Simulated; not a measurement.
# Tl4Cl2, PBE: a self-consistent calculation at fixed positions

Program: an electronic-structure code (development build), plane waves with its own PAW datasets. The cell is a known structure type with other elements put in, at an estimated volume. It was generated, and needn't be a real material.

## Input

Lengths are in Å, energies in eV and positions fractional. Keys for the starting density, mixing and convergence are left out.

```yaml
crystal:
  lattice:
    - [1.921628, 3.328352, 0.0]
    - [-1.921628, 3.328352, 0.0]
    - [0.0, -2.218901, 13.787331]
  atoms:
    - { symbol: Tl, position: [0.29, 0.29, 0.87] }
    - { symbol: Tl, position: [0.71, 0.71, 0.13] }
    - { symbol: Tl, position: [0.123, 0.123, 0.369] }
    - { symbol: Tl, position: [0.877, 0.877, 0.631] }
    - { symbol: Cl, position: [0.417, 0.417, 0.251] }
    - { symbol: Cl, position: [0.583, 0.583, 0.749] }
kpoints:
  mp_grid: { grid: [5, 5, 2], shift: [0.5, 0.5, 0.5] }
magnetization:
  spin_polarized: false
scf:
  occupations: { method: gaussian, width: 0.0245 }
  lower_state_search: "off"
hamiltonian:
  pseudopotentials: { kind: paw }
  xc: pbe
basis:
  ecutwfc: 420
```

## Result

- Free energy: -47936.0202 eV per cell, -7989.3367 eV per atom (its zero depends on the PAW datasets)
- Energy extrapolated to zero smearing: -47936.0192 eV per cell
- Valence electrons: 66
- k-points at the start of the run: 15
- Spin: not polarised

Electrons near each atom are the smooth valence density's integral over a sphere (radii in Å: Tl 1.40, Cl 1.28). The spheres may overlap, only waves up to 11 Å⁻¹ are summed, and the values aren't ionic charges.

| Atom | Electrons |
|---|---|
| Tl 1 | 11.26 |
| Tl 2 | 11.26 |
| Tl 3 | 11.26 |
| Tl 4 | 11.26 |
| Cl 5 | 6.31 |
| Cl 6 | 6.31 |

Long-wave Fourier components of the smooth valence density, as its integral over the cell times exp(-iG·r), in electrons:

| h k l | d, Å | Re | Im |
|---|---|---|---|
| 0 0 1 | 13.787 | 0.04 | 0.00 |
| 0 0 2 | 6.894 | -15.2 | 0.00 |
| 0 0 3 | 4.596 | 0.41 | 0.00 |
| 0 0 4 | 3.447 | -23.1 | 0.00 |
| 0 1 0 | 3.318 | 0.27 | 0.00 |
| 1 0 0 | 3.318 | 0.27 | 0.00 |
| 1 1 -1 | 3.318 | 0.22 | 0.00 |
| 0 1 -1 | 3.286 | -8.91 | 0.00 |
| 1 0 -1 | 3.286 | -8.91 | 0.00 |
| 1 1 0 | 3.286 | -8.87 | 0.00 |
| 1 1 -2 | 3.168 | -10.5 | 0.00 |
| 0 1 1 | 3.168 | -10.5 | 0.00 |
| 1 0 1 | 3.168 | -10.5 | 0.00 |
| 1 1 1 | 3.088 | -17.9 | 0.00 |

This state isn't known to be the ground state.
